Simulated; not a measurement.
# O10V4Li2, r2SCAN: a self-consistent calculation at fixed positions

Program: an electronic-structure code (development build), plane waves with its own PAW datasets. The cell is strained, with displaced atoms. It was generated, and needn't be a real material.

## Input

Lengths are in Å, energies in eV and positions fractional. Keys for the starting density, mixing and convergence are left out.

```yaml
crystal:
  lattice:
    - [-11.1217507, 0.1018957, 0.00645409]
    - [0.04385541, -4.89451525, 1.80256814]
    - [-0.04592317, 4.89214824, 1.79605857]
  atoms:
    - { symbol: O, position: [0.87506202, 0.94509211, 0.04217379] }
    - { symbol: O, position: [0.12911853, 0.04397883, 0.94615955] }
    - { symbol: O, position: [0.37362934, 0.04641703, 0.95521267] }
    - { symbol: O, position: [0.62645634, 0.95539025, 0.04120075] }
    - { symbol: V, position: [0.60038424, 0.79023071, 0.20248299] }
    - { symbol: V, position: [0.39694683, 0.21296967, 0.79903179] }
    - { symbol: V, position: [0.09986926, 0.21139739, 0.80063274] }
    - { symbol: V, position: [0.90213803, 0.80340302, 0.21903039] }
    - { symbol: O, position: [0.92588522, 0.23520861, 0.75904285] }
    - { symbol: O, position: [0.07058841, 0.76971296, 0.24472474] }
    - { symbol: O, position: [0.42894298, 0.76899019, 0.24350679] }
    - { symbol: O, position: [0.573708, 0.23252054, 0.75072115] }
    - { symbol: Li, position: [0.249031, 0.88492041, 0.10225505] }
    - { symbol: Li, position: [0.7514152, 0.10527428, 0.88577136] }
    - { symbol: O, position: [0.74702343, 0.71624178, 0.29026347] }
    - { symbol: O, position: [0.24736057, 0.27665263, 0.70679045] }
kpoints:
  mp_grid: { grid: [2, 5, 5], shift: [0.5, 0.0, 0.5] }
magnetization:
  spin_polarized: false
scf:
  occupations: { method: fermi_dirac }
  lower_state_search: "off"
hamiltonian:
  pseudopotentials: { kind: paw }
  xc: r2scan
basis:
  ecutwfc: 500
```

## Result

- Free energy: -17778.7163 eV per cell, -1111.1698 eV per atom (its zero depends on the PAW datasets)
- Energy extrapolated to zero smearing: -17778.6465 eV per cell
- Valence electrons: 118
- k-points at the start of the run: 25
- Spin: not polarised

Electrons near each atom are the smooth valence density's integral over a sphere (radii in Å: O 0.95, V 1.40, Li 1.40). The spheres may overlap, only waves up to 11 Å⁻¹ are summed, and the values aren't ionic charges.

| Atom | Electrons |
|---|---|
| O 1 | 5.75 |
| O 2 | 5.79 |
| O 3 | 5.75 |
| O 4 | 5.72 |
| V 5 | 14.21 |
| V 6 | 14.14 |
| V 7 | 14.38 |
| V 8 | 14.28 |
| O 9 | 5.83 |
| O 10 | 5.84 |
| O 11 | 5.82 |
| O 12 | 5.81 |
| Li 13 | 3.15 |
| Li 14 | 3.18 |
| O 15 | 5.79 |
| O 16 | 5.81 |

Long-wave Fourier components of the smooth valence density, as its integral over the cell times exp(-iG·r), in electrons:

| h k l | d, Å | Re | Im |
|---|---|---|---|
| 1 0 0 | 11.120 | 0.25 | -0.17 |
| 2 0 0 | 5.560 | 10.5 | -0.33 |
| 0 1 -1 | 4.893 | -48.0 | -0.21 |
| 1 -1 1 | 4.509 | 10.1 | 0.23 |
| 1 1 -1 | 4.448 | -10.9 | -0.25 |
| 2 -1 1 | 3.707 | -13.7 | -0.68 |
| 3 0 0 | 3.707 | 0.82 | 0.64 |
| 2 1 -1 | 3.640 | -14.0 | 0.72 |
| 0 1 0 | 3.379 | 31.0 | 0.00 |
| 0 0 1 | 3.376 | 29.3 | 0.26 |
| 1 -1 0 | 3.238 | 22.6 | 0.20 |
| 1 0 1 | 3.237 | 21.1 | -0.63 |
| 1 1 0 | 3.228 | -21.4 | 0.09 |
| 1 0 -1 | 3.224 | -22.0 | -0.82 |

This state isn't known to be the ground state.
